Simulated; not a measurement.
# LaBi, PBE0: a self-consistent calculation at fixed positions

Program: an electronic-structure code (development build), plane waves with its own PAW datasets. The cell is a known structure type with other elements put in, at an estimated volume. It was generated, and needn't be a real material.

## Input

Lengths are in Å, energies in eV and positions fractional. Keys for the starting density, mixing and convergence are left out.

```yaml
crystal:
  lattice:
    - [0.0, 3.260655, 3.260655]
    - [3.260655, 0.0, 3.260655]
    - [3.260655, 3.260655, 0.0]
  atoms:
    - { symbol: La, position: [0.0, 0.0, 0.0] }
    - { symbol: Bi, position: [0.5, 0.5, 0.5] }
kpoints:
  mp_grid: { grid: [3, 3, 3], shift: [0, 0, 0] }
magnetization:
  spin_polarized: false
scf:
  occupations: { method: methfessel_paxton, width: 0.0268 }
hamiltonian:
  pseudopotentials: { kind: paw }
  xc: pbe0
basis:
  ecutwfc: 420
```

## Result

The hybrid ran on the mesh above. Its free energy and density were then corrected to a 5×5×5 mesh, by adding the change that a PBE run showed between the two meshes.

- Free energy: -18653.0632 eV per cell, -9326.5316 eV per atom (its zero depends on the PAW datasets)
- Valence electrons: 26
- k-points at the start of the run: 4
- Spin: not polarised

Electrons near each atom are the smooth valence density's integral over a sphere (radii in Å: La 1.40, Bi 1.40). The spheres may overlap, only waves up to 11 Å⁻¹ are summed, and the values aren't ionic charges.

| Atom | Electrons |
|---|---|
| La 1 | 8.13 |
| Bi 2 | 13.09 |

Long-wave Fourier components of the smooth valence density, as its integral over the cell times exp(-iG·r), in electrons:

| h k l | d, Å | Re | Im |
|---|---|---|---|
| 0 0 1 | 3.765 | -4.40 | 0.00 |
| 0 1 0 | 3.765 | -4.40 | 0.00 |
| 1 0 0 | 3.765 | -4.40 | 0.00 |
| 1 1 1 | 3.765 | -4.40 | 0.00 |
| 0 1 1 | 3.261 | 13.1 | 0.00 |
| 1 0 1 | 3.261 | 13.1 | 0.00 |
| 1 1 0 | 3.261 | 13.1 | 0.00 |
| 0 1 -1 | 2.306 | 7.77 | 0.00 |
| 1 0 -1 | 2.306 | 7.77 | 0.00 |
| 1 2 1 | 2.306 | 7.77 | 0.00 |
| 1 -1 0 | 2.306 | 7.77 | 0.00 |
| 2 1 1 | 2.306 | 7.77 | 0.00 |
| 1 1 2 | 2.306 | 7.77 | 0.00 |
| 1 -1 1 | 1.966 | -2.77 | 0.00 |

This state isn't known to be the ground state.
